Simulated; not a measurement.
# Sr12O11P, r2SCAN: a self-consistent calculation at fixed positions

Program: an electronic-structure code (development build), plane waves with its own PAW datasets. The cell is a crystal's, with a point defect. It was generated, and needn't be a real material.

## Input

Lengths are in Å, energies in eV and positions fractional. Keys for the starting density, mixing and convergence are left out.

```yaml
crystal:
  lattice:
    - [0.0, 5.11283414, 5.11283414]
    - [5.11283414, 0.0, 5.11283414]
    - [7.66925121, 7.66925121, 0.0]
  atoms:
    - { symbol: Sr, position: [0.0, 0.0, 0.0] }
    - { symbol: Sr, position: [0.0, 0.0, 0.333333333] }
    - { symbol: Sr, position: [0.0, 0.0, 0.666666667] }
    - { symbol: Sr, position: [0.0, 0.5, 0.0] }
    - { symbol: Sr, position: [0.0, 0.5, 0.333333333] }
    - { symbol: Sr, position: [0.0, 0.5, 0.666666667] }
    - { symbol: Sr, position: [0.5, 0.0, 0.0] }
    - { symbol: Sr, position: [0.5, 0.0, 0.333333333] }
    - { symbol: Sr, position: [0.5, 0.0, 0.666666667] }
    - { symbol: Sr, position: [0.5, 0.5, 0.0] }
    - { symbol: Sr, position: [0.5, 0.5, 0.333333333] }
    - { symbol: Sr, position: [0.5, 0.5, 0.666666667] }
    - { symbol: O, position: [0.25, 0.25, 0.166666667] }
    - { symbol: O, position: [0.25, 0.25, 0.5] }
    - { symbol: O, position: [0.25, 0.25, 0.833333333] }
    - { symbol: O, position: [0.25, 0.75, 0.166666667] }
    - { symbol: O, position: [0.25, 0.75, 0.5] }
    - { symbol: O, position: [0.25, 0.75, 0.833333333] }
    - { symbol: O, position: [0.75, 0.25, 0.166666667] }
    - { symbol: O, position: [0.75, 0.25, 0.5] }
    - { symbol: O, position: [0.75, 0.25, 0.833333333] }
    - { symbol: O, position: [0.75, 0.75, 0.166666667] }
    - { symbol: O, position: [0.75, 0.75, 0.5] }
    - { symbol: P, position: [0.75, 0.75, 0.833333333], spin: 1.0 }
kpoints:
  mp_grid: { grid: [3, 3, 2], shift: [0.5, 0.5, 0.0] }
magnetization:
  spin_polarized: true
scf:
  occupations: { method: fermi_dirac }
hamiltonian:
  pseudopotentials: { kind: paw }
  xc: r2scan
basis:
  ecutwfc: 500
```

## Result

- Free energy: -49708.5137 eV per cell, -2071.1881 eV per atom (its zero depends on the PAW datasets)
- Energy extrapolated to zero smearing: -49708.4224 eV per cell
- Valence electrons: 191
- k-points at the start of the run: 8
- Spin: collinear
- Total spin moment of the cell: about 0.9 μB

Electrons near each atom are the smooth valence density's integral over a sphere (radii in Å: Sr 1.40, O 0.95, P 1.39). The spheres may overlap, only waves up to 11 Å⁻¹ are summed, and the values aren't ionic charges. The spin moments are the program's own, from other spheres that don't overlap.

| Atom | Electrons | Spin moment, μB |
|---|---|---|
| Sr 1 | 8.15 | 0.00 |
| Sr 2 | 8.15 | 0.00 |
| Sr 3 | 8.25 | 0.01 |
| Sr 4 | 8.25 | 0.01 |
| Sr 5 | 8.15 | 0.00 |
| Sr 6 | 8.25 | 0.01 |
| Sr 7 | 8.25 | 0.01 |
| Sr 8 | 8.15 | 0.00 |
| Sr 9 | 8.25 | 0.01 |
| Sr 10 | 8.25 | 0.01 |
| Sr 11 | 8.15 | 0.00 |
| Sr 12 | 8.15 | 0.00 |
| O 13 | 5.66 | 0.07 |
| O 14 | 5.66 | 0.07 |
| O 15 | 5.67 | 0.01 |
| O 16 | 5.67 | 0.01 |
| O 17 | 5.67 | 0.01 |
| O 18 | 5.67 | 0.01 |
| O 19 | 5.67 | 0.01 |
| O 20 | 5.67 | 0.01 |
| O 21 | 5.67 | 0.01 |
| O 22 | 5.67 | 0.01 |
| O 23 | 5.67 | 0.01 |
| P 24 | 5.10 | 0.38 |

Long-wave Fourier components of the smooth valence density, as its integral over the cell times exp(-iG·r), in electrons:

| h k l | d, Å | Re | Im |
|---|---|---|---|
| 0 0 1 | 8.856 | -0.65 | -1.13 |
| 1 1 1 | 6.262 | 0.80 | 1.39 |
| 0 1 0 | 5.904 | 0.00 | -1.68 |
| 0 1 1 | 5.904 | 1.47 | -0.85 |
| 1 0 0 | 5.904 | 0.00 | -1.68 |
| 1 0 1 | 5.904 | 1.47 | -0.85 |
| 1 1 0 | 5.113 | 1.90 | 0.00 |
| 1 1 2 | 5.113 | -0.95 | 1.64 |
| 0 0 2 | 4.428 | 1.08 | -1.87 |
| 0 1 2 | 4.296 | 1.85 | 1.07 |
| 1 0 2 | 4.296 | 1.85 | 1.07 |
| 0 1 -1 | 4.296 | -1.90 | -1.10 |
| 1 0 -1 | 4.296 | -1.90 | -1.10 |
| 1 1 3 | 3.615 | -2.48 | 0.00 |

This state isn't known to be the ground state.
